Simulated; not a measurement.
# Pt4Si4, a composed functional: a self-consistent calculation at fixed positions

Program: an electronic-structure code (development build), plane waves with its own PAW datasets. The cell is strained, with displaced atoms. It was generated, and needn't be a real material.

## Input

Lengths are in Å, energies in eV and positions fractional. Keys for the starting density, mixing and convergence are left out.

```yaml
crystal:
  lattice:
    - [5.931188, -0.010441, -0.039286]
    - [-0.009847, 5.600198, 0.018658]
    - [-0.023862, 0.012015, 3.614473]
  atoms:
    - { symbol: Pt, position: [0.196354, 0.99658, 0.257136] }
    - { symbol: Pt, position: [0.813574, 0.976909, 0.750676] }
    - { symbol: Pt, position: [0.706506, 0.500127, 0.756137] }
    - { symbol: Pt, position: [0.332451, 0.503443, 0.278492] }
    - { symbol: Si, position: [0.594886, 0.176427, 0.262881] }
    - { symbol: Si, position: [0.393822, 0.795505, 0.72997] }
    - { symbol: Si, position: [0.076525, 0.312354, 0.729812] }
    - { symbol: Si, position: [0.905605, 0.689761, 0.256326] }
kpoints:
  mp_grid: { grid: [3, 3, 5], shift: [0.5, 0.5, 0.5] }
magnetization:
  spin_polarized: false
scf:
  occupations: { method: fermi_dirac, width: 0.0346 }
  lower_state_search: "off"
hamiltonian:
  pseudopotentials: { kind: paw }
  xc: { exchange: r2scan, correlation: pbe }
basis:
  ecutwfc: 500
```

## Result

- Free energy: -52700.2365 eV per cell, -6587.5296 eV per atom (its zero depends on the PAW datasets)
- Energy extrapolated to zero smearing: -52700.2347 eV per cell
- Valence electrons: 88
- k-points at the start of the run: 23
- Spin: not polarised

Electrons near each atom are the smooth valence density's integral over a sphere (radii in Å: Pt 1.40, Si 1.40). The spheres may overlap, only waves up to 11 Å⁻¹ are summed, and the values aren't ionic charges.

| Atom | Electrons |
|---|---|
| Pt 1 | 17.34 |
| Pt 2 | 17.36 |
| Pt 3 | 17.40 |
| Pt 4 | 17.33 |
| Si 5 | 3.64 |
| Si 6 | 3.83 |
| Si 7 | 3.62 |
| Si 8 | 3.84 |

Long-wave Fourier components of the smooth valence density, as the integral over the cell of the density times exp(-iG·r), in electrons:

| h k l | d, Å | Re | Im |
|---|---|---|---|
| 1 0 0 | 5.931 | -0.43 | 1.23 |
| 0 1 0 | 5.600 | -0.21 | 3.10 |
| 1 -1 0 | 4.079 | 18.6 | -2.21 |
| 1 1 0 | 4.065 | 16.6 | -1.03 |
| 0 0 1 | 3.614 | -2.92 | 0.19 |
| 1 0 -1 | 3.104 | 39.5 | -0.45 |
| 1 0 1 | 3.068 | -37.7 | 5.97 |
| 0 1 1 | 3.046 | -0.02 | -0.48 |
| 0 1 -1 | 3.028 | 2.17 | 0.45 |
| 2 0 0 | 2.965 | -29.1 | 4.91 |
| 0 2 0 | 2.800 | 37.9 | 2.70 |
| 1 -1 -1 | 2.724 | 1.27 | -1.62 |
| 1 1 -1 | 2.707 | -2.22 | 1.74 |
| 1 1 1 | 2.695 | 0.34 | -4.43 |

This state isn't known to be the ground state.
